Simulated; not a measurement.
# Ti4Li4Sb4, r2SCAN: a self-consistent calculation at fixed positions

Program: an electronic-structure code (development build), plane waves with its own PAW datasets. The cell is a known structure type with other elements put in, at an estimated volume. It was generated, and needn't be a real material.

## Input

Lengths are in Å, energies in eV and positions fractional. Keys for the starting density, mixing and convergence are left out.

```yaml
crystal:
  lattice:
    - [7.281569, 0.0, 0.0]
    - [0.0, 4.360015, 0.0]
    - [0.0, 0.0, 7.653722]
  atoms:
    - { symbol: Ti, position: [0.0034, 0.25, 0.2909] }
    - { symbol: Ti, position: [0.4966, 0.75, 0.7909] }
    - { symbol: Ti, position: [0.5034, 0.25, 0.2091] }
    - { symbol: Ti, position: [0.9966, 0.75, 0.7091] }
    - { symbol: Li, position: [0.339, 0.75, 0.4243] }
    - { symbol: Li, position: [0.161, 0.25, 0.9243] }
    - { symbol: Li, position: [0.839, 0.75, 0.0757] }
    - { symbol: Li, position: [0.661, 0.25, 0.5757] }
    - { symbol: Sb, position: [0.2752, 0.25, 0.5927] }
    - { symbol: Sb, position: [0.2248, 0.75, 0.0927] }
    - { symbol: Sb, position: [0.7752, 0.25, 0.9073] }
    - { symbol: Sb, position: [0.7248, 0.75, 0.4073] }
kpoints:
  mp_grid: { grid: [3, 4, 3], shift: [0.5, 0.5, 0.0] }
magnetization:
  spin_polarized: false
scf:
  occupations: { method: gaussian, width: 0.1489 }
  lower_state_search: "off"
hamiltonian:
  pseudopotentials: { kind: paw }
  xc: r2scan
basis:
  ecutwfc: 500
```

## Result

- Free energy: -36838.0283 eV per cell, -3069.8357 eV per atom (its zero depends on the PAW datasets)
- Energy extrapolated to zero smearing: -36837.9708 eV per cell
- Valence electrons: 120
- k-points at the start of the run: 8
- Spin: not polarised

Electrons near each atom are the smooth valence density's integral over a sphere (radii in Å: Ti 1.40, Li 1.40, Sb 1.40). The spheres may overlap, only waves up to 11 Å⁻¹ are summed, and the values aren't ionic charges.

| Atom | Electrons |
|---|---|
| Ti 1 | 10.46 |
| Ti 2 | 10.46 |
| Ti 3 | 10.46 |
| Ti 4 | 10.46 |
| Li 5 | 3.03 |
| Li 6 | 3.03 |
| Li 7 | 3.03 |
| Li 8 | 3.03 |
| Sb 9 | 13.22 |
| Sb 10 | 13.22 |
| Sb 11 | 13.22 |
| Sb 12 | 13.22 |

Long-wave Fourier components of the smooth valence density, as its integral over the cell times exp(-iG·r), in electrons:

| h k l | d, Å | Re | Im |
|---|---|---|---|
| 1 0 1 | 5.276 | 1.01 | 0.00 |
| 1 0 -1 | 5.276 | 1.01 | 0.00 |
| 0 0 2 | 3.827 | -7.88 | 0.00 |
| 0 1 1 | 3.788 | -5.68 | 0.00 |
| 0 1 -1 | 3.788 | 5.68 | 0.00 |
| 2 0 0 | 3.641 | -9.78 | 0.00 |
| 1 0 2 | 3.388 | -29.6 | 0.00 |
| 1 0 -2 | 3.388 | 29.6 | 0.00 |
| 1 1 1 | 3.361 | 26.3 | 0.00 |
| 1 1 -1 | 3.361 | 26.3 | 0.00 |
| 1 -1 1 | 3.361 | -26.3 | 0.00 |
| 1 -1 -1 | 3.361 | -26.3 | 0.00 |
| 2 0 1 | 3.288 | -4.65 | 0.00 |
| 2 0 -1 | 3.288 | 4.65 | 0.00 |

This state isn't known to be the ground state.
